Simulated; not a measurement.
# MgCNi3Ge2Zr2S2, a composed functional: a self-consistent calculation at fixed positions

Program: an electronic-structure code (development build), plane waves with its own PAW datasets. The cell is a stack of two films. It was generated, and needn't be a real material.

## Input

Lengths are in Å, energies in eV and positions fractional. Keys for the starting density, mixing and convergence are left out.

```yaml
crystal:
  lattice:
    - [3.703988, -0.070314, 0.012042]
    - [0.070314, -3.593273, -0.0502]
    - [0.040399, 0.168418, 12.657158]
  atoms:
    - { symbol: Mg, position: [0.961475, 0.221102, 0.243923] }
    - { symbol: C, position: [0.519173, 0.8058, 0.083815] }
    - { symbol: Ni, position: [0.525824, 0.289821, 0.082584] }
    - { symbol: Ni, position: [0.010914, 0.694254, 0.0711] }
    - { symbol: Ni, position: [0.511601, 0.725045, 0.244065] }
    - { symbol: Ge, position: [0.156556, 0.297994, 0.446278] }
    - { symbol: Ge, position: [0.691896, 0.840409, 0.441957] }
    - { symbol: Zr, position: [0.681402, 0.398619, 0.589306] }
    - { symbol: Zr, position: [0.178789, 0.847069, 0.893816] }
    - { symbol: S, position: [0.704585, 0.349689, 0.814269] }
    - { symbol: S, position: [0.177952, 0.765194, 0.650127] }
kpoints:
  mp_grid: { grid: [5, 5, 2], shift: [0.0, 0.5, 0.5] }
magnetization:
  spin_polarized: false
scf:
  occupations: { method: fermi_dirac }
  lower_state_search: "off"
hamiltonian:
  pseudopotentials: { kind: paw }
  xc: { exchange: rpbe, correlation: pbe }
basis:
  ecutwfc: 420
```

## Result

- Free energy: -38508.8868 eV per cell, -3500.8079 eV per atom (its zero depends on the PAW datasets)
- Energy extrapolated to zero smearing: -38508.7829 eV per cell
- Valence electrons: 132
- k-points at the start of the run: 25
- Spin: not polarised

Electrons near each atom are the smooth valence density's integral over a sphere (radii in Å: Mg 1.40, C 1.06, Ni 1.38, Ge 1.40, Zr 1.40, S 1.32). The spheres may overlap, only waves up to 11 Å⁻¹ are summed, and the values aren't ionic charges.

| Atom | Electrons |
|---|---|
| Mg 1 | 9.17 |
| C 2 | 4.17 |
| Ni 3 | 18.52 |
| Ni 4 | 18.32 |
| Ni 5 | 17.67 |
| Ge 6 | 13.33 |
| Ge 7 | 13.38 |
| Zr 8 | 10.50 |
| Zr 9 | 9.90 |
| S 10 | 5.38 |
| S 11 | 5.56 |

Long-wave Fourier components of the smooth valence density, as its integral over the cell times exp(-iG·r), in electrons:

| h k l | d, Å | Re | Im |
|---|---|---|---|
| 0 0 1 | 12.653 | 8.23 | -32.1 |
| 0 0 2 | 6.327 | 16.1 | -16.7 |
| 0 0 3 | 4.218 | -12.5 | -14.6 |
| 1 0 0 | 3.702 | -7.18 | 6.17 |
| 0 1 0 | 3.590 | -9.58 | 10.1 |
| 1 0 1 | 3.560 | 4.13 | 2.72 |
| 1 0 -1 | 3.546 | -4.71 | -16.2 |
| 0 1 -1 | 3.479 | -7.68 | 7.29 |
| 0 1 1 | 3.429 | 3.06 | 9.81 |
| 1 0 2 | 3.205 | 15.6 | 6.46 |
| 1 0 -2 | 3.185 | 1.98 | -9.50 |
| 0 0 4 | 3.163 | 1.60 | -8.51 |
| 0 1 -2 | 3.160 | 0.35 | -19.3 |
| 0 1 2 | 3.086 | -4.55 | 9.08 |

This state isn't known to be the ground state.
